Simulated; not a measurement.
# TbSb, PBE: a self-consistent calculation at fixed positions

Program: an electronic-structure code (development build), plane waves with its own PAW datasets. The cell is a known structure type with other elements put in, then strained and with its atoms displaced. It was generated, and needn't be a real material.

## Input

Lengths are in Å, energies in eV and positions fractional. Keys for the starting density, mixing and convergence are left out.

```yaml
crystal:
  lattice:
    - [0.00039, 3.147036, 3.147295]
    - [3.14866, -0.001055, 3.14874]
    - [3.149803, 3.149624, -0.002198]
  atoms:
    - { symbol: Tb, position: [0.030008, 0.982012, 0.032076] }
    - { symbol: Sb, position: [0.48616, 0.511712, 0.494214] }
kpoints:
  mp_grid: { grid: [5, 5, 5], shift: [0.0, 0.0, 0.0] }
magnetization:
  spin_polarized: false
scf:
  occupations: { method: fermi_dirac }
  lower_state_search: "off"
hamiltonian:
  pseudopotentials: { kind: paw }
  xc: pbe
basis:
  ecutwfc: 420
```

## Result

- Free energy: -16425.1307 eV per cell, -8212.5654 eV per atom (its zero depends on the PAW datasets)
- Energy extrapolated to zero smearing: -16424.7114 eV per cell
- Valence electrons: 34
- k-points at the start of the run: 63
- Spin: not polarised

Electrons near each atom are the smooth valence density's integral over a sphere (radii in Å: Tb 1.40, Sb 1.40). The spheres may overlap, only waves up to 11 Å⁻¹ are summed, and the values aren't ionic charges.

| Atom | Electrons |
|---|---|
| Tb 1 | 16.82 |
| Sb 2 | 13.26 |

Long-wave Fourier components of the smooth valence density, as its integral over the cell times exp(-iG·r), in electrons:

| h k l | d, Å | Re | Im |
|---|---|---|---|
| 0 0 1 | 3.638 | 2.63 | -3.04 |
| 0 1 0 | 3.637 | 2.84 | 2.26 |
| 1 1 1 | 3.635 | 2.40 | -4.15 |
| 1 0 0 | 3.635 | 2.70 | -3.39 |
| 1 1 0 | 3.149 | 21.3 | -0.78 |
| 0 1 1 | 3.149 | 21.2 | -1.41 |
| 1 0 1 | 3.149 | 20.3 | -3.41 |
| 0 1 -1 | 2.228 | 15.0 | 2.02 |
| 1 1 2 | 2.227 | 14.4 | -3.51 |
| 1 0 -1 | 2.227 | 15.4 | 0.45 |
| 1 2 1 | 2.227 | 15.3 | -1.60 |
| 1 -1 0 | 2.226 | 14.9 | -1.58 |
| 2 1 1 | 2.225 | 14.4 | -3.08 |
| 1 1 -1 | 1.900 | 1.74 | 1.07 |

This state isn't known to be the ground state.
